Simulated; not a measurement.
# C4Si4Y2, a composed functional: a self-consistent calculation at fixed positions

Program: an electronic-structure code (development build), plane waves with its own PAW datasets. The cell is a known structure type with other elements put in, at an estimated volume. It was generated, and needn't be a real material.

## Input

Lengths are in Å, energies in eV and positions fractional. Keys for the starting density, mixing and convergence are left out.

```yaml
crystal:
  lattice:
    - [5.809256, 0.0, 0.0]
    - [0.0, 5.809256, 0.0]
    - [0.0, 0.0, 3.893232]
  atoms:
    - { symbol: C, position: [0.1626, 0.6626, 0.5] }
    - { symbol: C, position: [0.3374, 0.1626, 0.5] }
    - { symbol: C, position: [0.8374, 0.3374, 0.5] }
    - { symbol: C, position: [0.6626, 0.8374, 0.5] }
    - { symbol: Si, position: [0.3622, 0.8622, 0.5] }
    - { symbol: Si, position: [0.1378, 0.3622, 0.5] }
    - { symbol: Si, position: [0.6378, 0.1378, 0.5] }
    - { symbol: Si, position: [0.8622, 0.6378, 0.5] }
    - { symbol: "Y", position: [0.0, 0.0, 0.0] }
    - { symbol: "Y", position: [0.5, 0.5, 0.0] }
kpoints:
  mp_grid: { grid: [3, 3, 5], shift: [0.0, 0.0, 0.0] }
magnetization:
  spin_polarized: false
scf:
  occupations: { method: fermi_dirac }
  lower_state_search: "off"
hamiltonian:
  pseudopotentials: { kind: paw }
  xc: { exchange: r2scan, correlation: pbe }
basis:
  ecutwfc: 500
```

## Result

- Free energy: -11277.6483 eV per cell, -1127.7648 eV per atom (its zero depends on the PAW datasets)
- Energy extrapolated to zero smearing: -11277.6021 eV per cell
- Valence electrons: 54
- k-points at the start of the run: 9
- Spin: not polarised

Electrons near each atom are the smooth valence density's integral over a sphere (radii in Å: C 1.06, Si 1.40, Y 1.40). The spheres may overlap, only waves up to 11 Å⁻¹ are summed, and the values aren't ionic charges.

| Atom | Electrons |
|---|---|
| C 1 | 4.47 |
| C 2 | 4.47 |
| C 3 | 4.47 |
| C 4 | 4.47 |
| Si 5 | 5.35 |
| Si 6 | 5.35 |
| Si 7 | 5.35 |
| Si 8 | 5.35 |
| Y 9 | 8.96 |
| Y 10 | 8.96 |

Long-wave Fourier components of the smooth valence density, as its integral over the cell times exp(-iG·r), in electrons:

| h k l | d, Å | Re | Im |
|---|---|---|---|
| 1 1 0 | 4.108 | 7.16 | 0.00 |
| 1 -1 0 | 4.108 | 7.16 | 0.00 |
| 0 0 1 | 3.893 | -5.58 | 0.00 |
| 0 2 0 | 2.905 | 4.92 | 0.00 |
| 2 0 0 | 2.905 | 4.92 | 0.00 |
| 1 1 1 | 2.826 | 13.7 | 0.00 |
| 1 1 -1 | 2.826 | 13.7 | 0.00 |
| 1 -1 1 | 2.826 | 13.7 | 0.00 |
| 1 -1 -1 | 2.826 | 13.7 | 0.00 |
| 1 2 0 | 2.598 | -4.40 | 0.00 |
| 1 -2 0 | 2.598 | 4.40 | 0.00 |
| 2 1 0 | 2.598 | 4.40 | 0.00 |
| 2 -1 0 | 2.598 | -4.40 | 0.00 |
| 0 2 1 | 2.328 | 11.0 | 0.00 |

This state isn't known to be the ground state.
